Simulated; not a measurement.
# I2Cu2F8, a composed functional: a self-consistent calculation at fixed positions

Program: an electronic-structure code (development build), plane waves with its own PAW datasets. The cell is a known structure type with other elements put in, at an estimated volume. It was generated, and needn't be a real material.

## Input

Lengths are in Å, energies in eV and positions fractional. Keys for the starting density, mixing and convergence are left out.

```yaml
crystal:
  lattice:
    - [6.137885, 0.0, 0.0]
    - [0.0, 5.234752, 0.0]
    - [-1.907827, 0.0, 5.847363]
  atoms:
    - { symbol: I, position: [0.5, 0.5, 0.0] }
    - { symbol: I, position: [0.5, 0.0, 0.5] }
    - { symbol: Cu, position: [0.0, 0.5, 0.5], spin: 1.0 }
    - { symbol: Cu, position: [0.0, 0.0, 0.0], spin: 1.0 }
    - { symbol: F, position: [0.8757, 0.7633, 0.6655] }
    - { symbol: F, position: [0.1243, 0.2633, 0.8345] }
    - { symbol: F, position: [0.1243, 0.2367, 0.3345] }
    - { symbol: F, position: [0.8757, 0.7367, 0.1655] }
    - { symbol: F, position: [0.3014, 0.6529, 0.6101] }
    - { symbol: F, position: [0.6986, 0.1529, 0.8899] }
    - { symbol: F, position: [0.6986, 0.3471, 0.3899] }
    - { symbol: F, position: [0.3014, 0.8471, 0.1101] }
kpoints:
  mp_grid: { grid: [3, 4, 3], shift: [0.0, 0.5, 0.5] }
magnetization:
  spin_polarized: true
scf:
  occupations: { method: fermi_dirac }
hamiltonian:
  pseudopotentials: { kind: paw }
  xc: { exchange: pbe, correlation: lyp }
basis:
  ecutwfc: 420
```

## Result

- Free energy: -34734.0127 eV per cell, -2894.5011 eV per atom (its zero depends on the PAW datasets)
- Energy extrapolated to zero smearing: -34733.8576 eV per cell
- Valence electrons: 128
- k-points at the start of the run: 10
- Spin: collinear
- Total spin moment of the cell: about 0.6 μB

Electrons near each atom are the smooth valence density's integral over a sphere (radii in Å: I 1.40, Cu 1.40, F 0.96). The spheres may overlap, only waves up to 11 Å⁻¹ are summed, and the values aren't ionic charges. The spin moments are the program's own, from other spheres that don't overlap.

| Atom | Electrons | Spin moment, μB |
|---|---|---|
| I 1 | 14.68 | -0.11 |
| I 2 | 14.68 | -0.11 |
| Cu 3 | 18.61 | 0.41 |
| Cu 4 | 18.61 | 0.41 |
| F 5 | 6.62 | 0.02 |
| F 6 | 6.62 | 0.02 |
| F 7 | 6.62 | 0.02 |
| F 8 | 6.62 | 0.02 |
| F 9 | 6.64 | 0.01 |
| F 10 | 6.64 | 0.01 |
| F 11 | 6.64 | 0.01 |
| F 12 | 6.64 | 0.01 |

Long-wave Fourier components of the smooth valence density, as its integral over the cell times exp(-iG·r), in electrons:

| h k l | d, Å | Re | Im |
|---|---|---|---|
| 1 0 0 | 5.835 | 16.7 | 0.00 |
| 0 1 1 | 3.900 | 17.3 | 0.00 |
| 0 1 -1 | 3.900 | 17.3 | 0.00 |
| 1 1 0 | 3.897 | 1.58 | 0.00 |
| 1 -1 0 | 3.897 | -1.58 | 0.00 |
| 1 1 -1 | 3.605 | 58.7 | 0.00 |
| 1 -1 -1 | 3.605 | 58.7 | 0.00 |
| 1 0 -2 | 3.015 | 6.97 | 0.00 |
| 1 1 1 | 2.971 | 36.3 | 0.00 |
| 1 -1 1 | 2.971 | 36.3 | 0.00 |
| 0 0 2 | 2.924 | 41.5 | 0.00 |
| 2 0 0 | 2.918 | 31.2 | 0.00 |
| 0 2 0 | 2.617 | 18.0 | 0.00 |
| 1 1 -2 | 2.613 | 2.23 | 0.00 |

This state isn't known to be the ground state.
